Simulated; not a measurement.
# As2Li6, HSE06: a self-consistent calculation at fixed positions

Program: an electronic-structure code (development build), plane waves with its own PAW datasets. The cell is a crystal's, with a point defect. It was generated, and needn't be a real material.

## Input

Lengths are in Å, energies in eV and positions fractional. Keys for the starting density, mixing and convergence are left out.

```yaml
crystal:
  lattice:
    - [2.199778, 3.845124, 0.025105]
    - [-2.2195, 3.85651, -0.007892]
    - [0.058742, 0.017692, 7.830282]
  atoms:
    - { symbol: As, position: [0.346822, 0.305184, 0.246264] }
    - { symbol: Li, position: [0.661603, 0.701297, 0.7678] }
    - { symbol: Li, position: [0.01003, 0.998035, 0.246456] }
    - { symbol: Li, position: [0.986708, 0.012369, 0.710944] }
    - { symbol: Li, position: [0.328171, 0.402408, 0.580689] }
    - { symbol: Li, position: [0.636605, 0.681001, 0.098529] }
    - { symbol: Li, position: [0.321974, 0.320503, 0.895032] }
    - { symbol: As, position: [0.671483, 0.710441, 0.402577] }
kpoints:
  mp_grid: { grid: [3, 3, 2], shift: [0, 0, 0] }
magnetization:
  spin_polarized: false
scf:
  occupations: { method: fermi_dirac }
hamiltonian:
  pseudopotentials: { kind: paw }
  xc: hse06
basis:
  ecutwfc: 420
```

## Result

The hybrid ran on the mesh above. Its free energy and density were then corrected to a 5×5×3 mesh, by adding the change that a PBE run showed between the two meshes.

- Free energy: -10943.8757 eV per cell, -1367.9845 eV per atom (its zero depends on the PAW datasets)
- Valence electrons: 48
- k-points at the start of the run: 10
- Spin: not polarised

Electrons near each atom are the smooth valence density's integral over a sphere (radii in Å: As 1.40, Li 1.40). The spheres may overlap, only waves up to 11 Å⁻¹ are summed, and the values aren't ionic charges.

| Atom | Electrons |
|---|---|
| As 1 | 14.06 |
| Li 2 | 2.70 |
| Li 3 | 2.90 |
| Li 4 | 2.59 |
| Li 5 | 2.74 |
| Li 6 | 2.83 |
| Li 7 | 2.67 |
| As 8 | 13.93 |

Long-wave Fourier components of the smooth valence density, as its integral over the cell times exp(-iG·r), in electrons:

| h k l | d, Å | Re | Im |
|---|---|---|---|
| 0 0 1 | 7.830 | -9.43 | -18.0 |
| 0 0 2 | 3.915 | -11.5 | 8.02 |
| 1 1 0 | 3.851 | -14.8 | 1.82 |
| 0 1 0 | 3.841 | -6.70 | 0.94 |
| 1 0 0 | 3.824 | -12.3 | 0.30 |
| 0 1 -1 | 3.463 | 4.96 | -11.4 |
| 1 1 1 | 3.462 | 7.52 | 13.3 |
| 1 0 1 | 3.457 | 0.08 | 1.28 |
| 1 1 -1 | 3.449 | 1.41 | -5.12 |
| 0 1 1 | 3.434 | -1.48 | -3.96 |
| 1 0 -1 | 3.416 | 5.18 | -14.4 |
| 0 1 -2 | 2.757 | 5.87 | 12.0 |
| 1 0 2 | 2.757 | -6.41 | 4.39 |
| 1 1 2 | 2.752 | 5.53 | -15.2 |

This state isn't known to be the ground state.
